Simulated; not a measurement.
# Zn10Ce2, r2SCAN: a self-consistent calculation at fixed positions

Program: an electronic-structure code (development build), plane waves with its own PAW datasets. The cell matches entry 2310305 of the Crystallography Open Database, at 1.020 times its volume per atom.

## Input

Lengths are in Å, energies in eV and positions fractional. Keys for the starting density, mixing and convergence are left out.

```yaml
crystal:
  lattice:
    - [5.45126201, 0.0, 0.0]
    - [-5.45126201, 9.44185594, 0.0]
    - [0.0, 0.0, 4.29222848]
  atoms:
    - { symbol: Zn, position: [0.5, 0.0, 0.5], spin: 0.0 }
    - { symbol: Zn, position: [0.5, 0.5, 0.5], spin: 0.0 }
    - { symbol: Zn, position: [0.5, 0.25, 0.5], spin: 0.0 }
    - { symbol: Zn, position: [0.5, 0.75, 0.5], spin: 0.0 }
    - { symbol: Zn, position: [0.0, 0.25, 0.5], spin: 0.0 }
    - { symbol: Zn, position: [0.0, 0.75, 0.5], spin: 0.0 }
    - { symbol: Ce, position: [0.0, 0.0, 0.0], spin: 1.0 }
    - { symbol: Ce, position: [0.0, 0.5, 0.0], spin: -1.0 }
    - { symbol: Zn, position: [0.3333, 0.33335, 0.0], spin: 0.0 }
    - { symbol: Zn, position: [0.3333, 0.83335, 0.0], spin: 0.0 }
    - { symbol: Zn, position: [0.6666, 0.16665, 0.0], spin: 0.0 }
    - { symbol: Zn, position: [0.6666, 0.66665, 0.0], spin: 0.0 }
kpoints:
  mp_grid: { grid: [4, 2, 4], shift: [0.0, 0.0, 0.5] }
magnetization:
  spin_polarized: true
scf:
  occupations: { method: fermi_dirac }
hamiltonian:
  pseudopotentials: { kind: paw }
  xc: r2scan
basis:
  ecutwfc: 500
```

## Result

- Free energy: -46439.8313 eV per cell, -3869.9859 eV per atom (its zero depends on the PAW datasets)
- Energy extrapolated to zero smearing: -46439.7181 eV per cell
- Valence electrons: 144
- k-points at the start of the run: 16 (the crystal's symmetry wasn't imposed)
- Spin: collinear
- Total spin moment of the cell: about 0.0 μB

Electrons near each atom are the smooth valence density's integral over a sphere (radii in Å: Zn 1.40, Ce 1.40). The spheres may overlap, only waves up to 11 Å⁻¹ are summed, and the values aren't ionic charges. The spin moments are the program's own, from other spheres that don't overlap.

| Atom | Electrons | Spin moment, μB |
|---|---|---|
| Zn 1 | 11.35 | 0.00 |
| Zn 2 | 11.35 | 0.00 |
| Zn 3 | 11.34 | 0.00 |
| Zn 4 | 11.34 | 0.00 |
| Zn 5 | 11.34 | 0.00 |
| Zn 6 | 11.34 | 0.00 |
| Ce 7 | 9.29 | 1.01 |
| Ce 8 | 9.29 | -1.01 |
| Zn 9 | 11.42 | 0.00 |
| Zn 10 | 11.42 | 0.00 |
| Zn 11 | 11.42 | 0.00 |
| Zn 12 | 11.42 | 0.00 |

Long-wave Fourier components of the smooth valence density, as its integral over the cell times exp(-iG·r), in electrons:

| h k l | d, Å | Re | Im |
|---|---|---|---|
| 1 0 0 | 4.721 | -25.2 | -0.01 |
| 1 -2 0 | 4.721 | -25.2 | -0.01 |
| 0 2 0 | 4.721 | -25.2 | 0.00 |
| 0 0 1 | 4.292 | -5.56 | 0.00 |
| 1 0 1 | 3.176 | 9.88 | -0.01 |
| 1 0 -1 | 3.176 | 9.88 | -0.01 |
| 1 -2 1 | 3.176 | 9.88 | -0.01 |
| 1 -2 -1 | 3.176 | 9.88 | -0.01 |
| 0 2 1 | 3.176 | 9.90 | 0.00 |
| 0 2 -1 | 3.176 | 9.90 | 0.00 |
| 2 -2 0 | 2.726 | 23.4 | 0.02 |
| 1 2 0 | 2.726 | 23.4 | 0.01 |
| 1 -4 0 | 2.726 | 23.4 | 0.01 |
| 2 0 0 | 2.361 | 34.4 | -0.01 |

This state isn't known to be the ground state. An open f shell has many self-consistent states, and a run often ends in a higher one.
